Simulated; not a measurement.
# BaTm2CoO5, r2SCAN: a self-consistent calculation at fixed positions

Program: an electronic-structure code (development build), plane waves with its own PAW datasets. The cell is a known structure type with other elements put in, at an estimated volume. It was generated, and needn't be a real material.

## Input

Lengths are in Å, energies in eV and positions fractional. Keys for the starting density, mixing and convergence are left out.

```yaml
crystal:
  lattice:
    - [0.0, 5.85387431, 0.0]
    - [3.75647574, 0.0, 0.0]
    - [1.87823838, 2.92693715, -5.80280315]
  atoms:
    - { symbol: Ba, position: [0.0, 0.0, 0.0] }
    - { symbol: Tm, position: [0.7033, 0.2033, 0.5934] }
    - { symbol: Tm, position: [0.2967, 0.7967, 0.4066] }
    - { symbol: Co, position: [0.5, 0.5, 0.0] }
    - { symbol: O, position: [0.5, 0.0, 0.0] }
    - { symbol: O, position: [0.11, 0.353, 0.294] }
    - { symbol: O, position: [0.596, 0.353, 0.294] }
    - { symbol: O, position: [0.89, 0.647, 0.706] }
    - { symbol: O, position: [0.404, 0.647, 0.706] }
kpoints:
  mp_grid: { grid: [4, 5, 3], shift: [0.0, 0.5, 0.5] }
magnetization:
  spin_polarized: false
scf:
  occupations: { method: gaussian, width: 0.2534 }
  lower_state_search: standard
hamiltonian:
  pseudopotentials: { kind: paw }
  xc: r2scan
basis:
  ecutwfc: 500
```

## Result

- Free energy: -39794.0935 eV per cell, -4421.5659 eV per atom (its zero depends on the PAW datasets)
- Energy extrapolated to zero smearing: -39793.7450 eV per cell
- Valence electrons: 103
- k-points at the start of the run: 31
- Spin: not polarised

Electrons near each atom are the smooth valence density's integral over a sphere (radii in Å: Ba 1.40, Tm 1.40, Co 1.39, O 0.95). The spheres may overlap, only waves up to 11 Å⁻¹ are summed, and the values aren't ionic charges.

| Atom | Electrons |
|---|---|
| Ba 1 | 7.35 |
| Tm 2 | 20.90 |
| Tm 3 | 20.90 |
| Co 4 | 16.91 |
| O 5 | 5.80 |
| O 6 | 5.65 |
| O 7 | 5.65 |
| O 8 | 5.65 |
| O 9 | 5.65 |

Long-wave Fourier components of the smooth valence density, as its integral over the cell times exp(-iG·r), in electrons:

| h k l | d, Å | Re | Im |
|---|---|---|---|
| 0 0 1 | 5.803 | -11.7 | 0.00 |
| 1 0 0 | 5.227 | -26.0 | 0.00 |
| 1 0 1 | 5.227 | -26.0 | 0.00 |
| 0 1 1 | 3.574 | -6.09 | 0.00 |
| 0 1 0 | 3.574 | -6.09 | 0.00 |
| 1 0 2 | 3.228 | 12.3 | 0.00 |
| 1 0 -1 | 3.228 | 12.3 | 0.00 |
| 1 1 1 | 3.162 | -19.9 | 0.00 |
| 1 -1 0 | 3.162 | -19.9 | 0.00 |
| 2 0 1 | 2.927 | 33.1 | 0.00 |
| 0 0 2 | 2.901 | 16.7 | 0.00 |
| 1 -1 -1 | 2.776 | 35.4 | 0.00 |
| 1 1 0 | 2.776 | 35.4 | 0.00 |
| 1 1 2 | 2.776 | 35.4 | 0.00 |

This state isn't known to be the ground state.
